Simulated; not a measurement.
# B3N6LiSr4, PBE: a self-consistent calculation at fixed positions

Program: an electronic-structure code (development build), plane waves with its own PAW datasets. The cell is strained, with displaced atoms. It was generated, and needn't be a real material.

## Input

Lengths are in Å, energies in eV and positions fractional. Keys for the starting density, mixing and convergence are left out.

```yaml
crystal:
  lattice:
    - [-3.714024, 3.699689, 3.724859]
    - [3.671868, -3.64552, 3.628534]
    - [3.759187, 3.690684, -3.67069]
  atoms:
    - { symbol: B, position: [0.006849, 0.508695, 0.503447] }
    - { symbol: B, position: [0.49129, 0.000503, 0.498325] }
    - { symbol: B, position: [0.48806, 0.493372, 0.986992] }
    - { symbol: "N", position: [0.004137, 0.311917, 0.315184] }
    - { symbol: "N", position: [0.324226, 0.007023, 0.317056] }
    - { symbol: "N", position: [0.998347, 0.67697, 0.672236] }
    - { symbol: "N", position: [0.690558, 0.006917, 0.690893] }
    - { symbol: "N", position: [0.337207, 0.337659, 0.012323] }
    - { symbol: "N", position: [0.67215, 0.671711, 0.987934] }
    - { symbol: Li, position: [0.999892, 0.995531, 0.991786] }
    - { symbol: Sr, position: [0.495653, 0.495452, 0.492624] }
    - { symbol: Sr, position: [0.513966, 0.999859, 0.005875] }
    - { symbol: Sr, position: [0.996509, 0.995767, 0.497277] }
    - { symbol: Sr, position: [0.00248, 0.493106, 0.999154] }
kpoints:
  mp_grid: { grid: [4, 4, 4], shift: [0.0, 0.0, 0.5] }
magnetization:
  spin_polarized: false
scf:
  occupations: { method: fermi_dirac }
  lower_state_search: "off"
hamiltonian:
  pseudopotentials: { kind: paw }
  xc: pbe
basis:
  ecutwfc: 420
```

## Result

- Free energy: -17167.5767 eV per cell, -1226.2555 eV per atom (its zero depends on the PAW datasets)
- Energy extrapolated to zero smearing: -17167.5767 eV per cell
- Valence electrons: 82
- k-points at the start of the run: 32
- Spin: not polarised

Electrons near each atom are the smooth valence density's integral over a sphere (radii in Å: B 1.15, N 1.02, Li 1.40, Sr 1.40). The spheres may overlap, only waves up to 11 Å⁻¹ are summed, and the values aren't ionic charges.

| Atom | Electrons |
|---|---|
| B 1 | 4.40 |
| B 2 | 4.27 |
| B 3 | 4.95 |
| N 4 | 5.02 |
| N 5 | 5.13 |
| N 6 | 5.16 |
| N 7 | 5.00 |
| N 8 | 5.25 |
| N 9 | 5.12 |
| Li 10 | 2.78 |
| Sr 11 | 8.13 |
| Sr 12 | 8.12 |
| Sr 13 | 8.11 |
| Sr 14 | 8.12 |

Long-wave Fourier components of the smooth valence density, as its integral over the cell times exp(-iG·r), in electrons:

| h k l | d, Å | Re | Im |
|---|---|---|---|
| 0 0 1 | 5.272 | 1.94 | -0.44 |
| 1 0 -1 | 5.257 | 1.69 | 0.21 |
| 1 0 0 | 5.251 | 1.16 | 0.38 |
| 1 -1 0 | 5.207 | 2.19 | 1.09 |
| 0 1 0 | 5.196 | 1.05 | -0.65 |
| 0 1 -1 | 5.174 | 1.97 | -0.07 |
| 1 -1 -1 | 3.715 | -5.09 | 1.60 |
| 1 -1 1 | 3.695 | -5.26 | 1.16 |
| 1 1 -1 | 3.676 | -4.42 | -0.49 |
| 1 0 -2 | 3.042 | -9.30 | 0.55 |
| 1 0 1 | 3.039 | -11.7 | 1.14 |
| 0 1 1 | 3.034 | -11.0 | -0.44 |
| 2 -1 -1 | 3.032 | -10.5 | -0.11 |
| 2 0 -1 | 3.030 | -9.61 | -0.45 |

This state isn't known to be the ground state.
